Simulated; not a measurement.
# Rb2KF5V, PBE: a self-consistent calculation at fixed positions

Program: an electronic-structure code (development build), plane waves with its own PAW datasets. The cell is a crystal's, with a point defect. It was generated, and needn't be a real material.

## Input

Lengths are in Å, energies in eV and positions fractional. Keys for the starting density, mixing and convergence are left out.

```yaml
crystal:
  lattice:
    - [0.008235, 4.530899, 4.54722]
    - [4.535152, -0.004361, 4.559817]
    - [4.524095, 4.532438, 0.006696]
  atoms:
    - { symbol: Rb, position: [0.271595, 0.234989, 0.256807] }
    - { symbol: Rb, position: [0.739806, 0.772603, 0.745068] }
    - { symbol: K, position: [0.529951, 0.508897, 0.48242] }
    - { symbol: F, position: [0.760648, 0.237376, 0.249903] }
    - { symbol: F, position: [0.220985, 0.81105, 0.195296] }
    - { symbol: F, position: [0.229433, 0.778232, 0.77697] }
    - { symbol: F, position: [0.775791, 0.210858, 0.785409] }
    - { symbol: F, position: [0.214067, 0.226869, 0.780644] }
    - { symbol: V, position: [0.021094, 0.991793, 0.989895] }
kpoints:
  mp_grid: { grid: [4, 4, 4], shift: [0.0, 0.0, 0.5] }
magnetization:
  spin_polarized: false
scf:
  occupations: { method: fermi_dirac }
  lower_state_search: "off"
hamiltonian:
  pseudopotentials: { kind: paw }
  xc: pbe
basis:
  ecutwfc: 420
```

## Result

- Free energy: -15034.3631 eV per cell, -1670.4848 eV per atom (its zero depends on the PAW datasets)
- Energy extrapolated to zero smearing: -15034.1482 eV per cell
- Valence electrons: 75
- k-points at the start of the run: 32
- Spin: not polarised

Electrons near each atom are the smooth valence density's integral over a sphere (radii in Å: Rb 1.40, K 1.40, F 0.96, V 1.40). The spheres may overlap, only waves up to 11 Å⁻¹ are summed, and the values aren't ionic charges.

| Atom | Electrons |
|---|---|
| Rb 1 | 7.44 |
| Rb 2 | 7.44 |
| K 3 | 7.93 |
| F 4 | 6.68 |
| F 5 | 6.73 |
| F 6 | 6.70 |
| F 7 | 6.69 |
| F 8 | 6.70 |
| V 9 | 12.59 |

Long-wave Fourier components of the smooth valence density, as its integral over the cell times exp(-iG·r), in electrons:

| h k l | d, Å | Re | Im |
|---|---|---|---|
| 0 1 0 | 5.249 | 12.0 | -6.04 |
| 1 1 1 | 5.242 | 8.50 | -5.87 |
| 0 0 1 | 5.232 | 9.23 | 6.41 |
| 1 0 0 | 5.230 | 7.37 | -6.21 |
| 1 1 0 | 4.550 | 24.0 | -4.92 |
| 1 0 1 | 4.534 | 12.7 | -1.99 |
| 0 1 1 | 4.526 | 11.5 | 3.11 |
| 1 2 1 | 3.216 | 17.7 | -2.35 |
| 0 1 -1 | 3.214 | 19.5 | -1.37 |
| 2 1 1 | 3.210 | 17.8 | -7.04 |
| 1 -1 0 | 3.204 | 7.17 | -3.57 |
| 1 1 2 | 3.202 | 7.30 | 0.95 |
| 1 0 -1 | 3.202 | 17.4 | -7.68 |
| 1 2 0 | 2.746 | 5.87 | 5.13 |

This state isn't known to be the ground state.
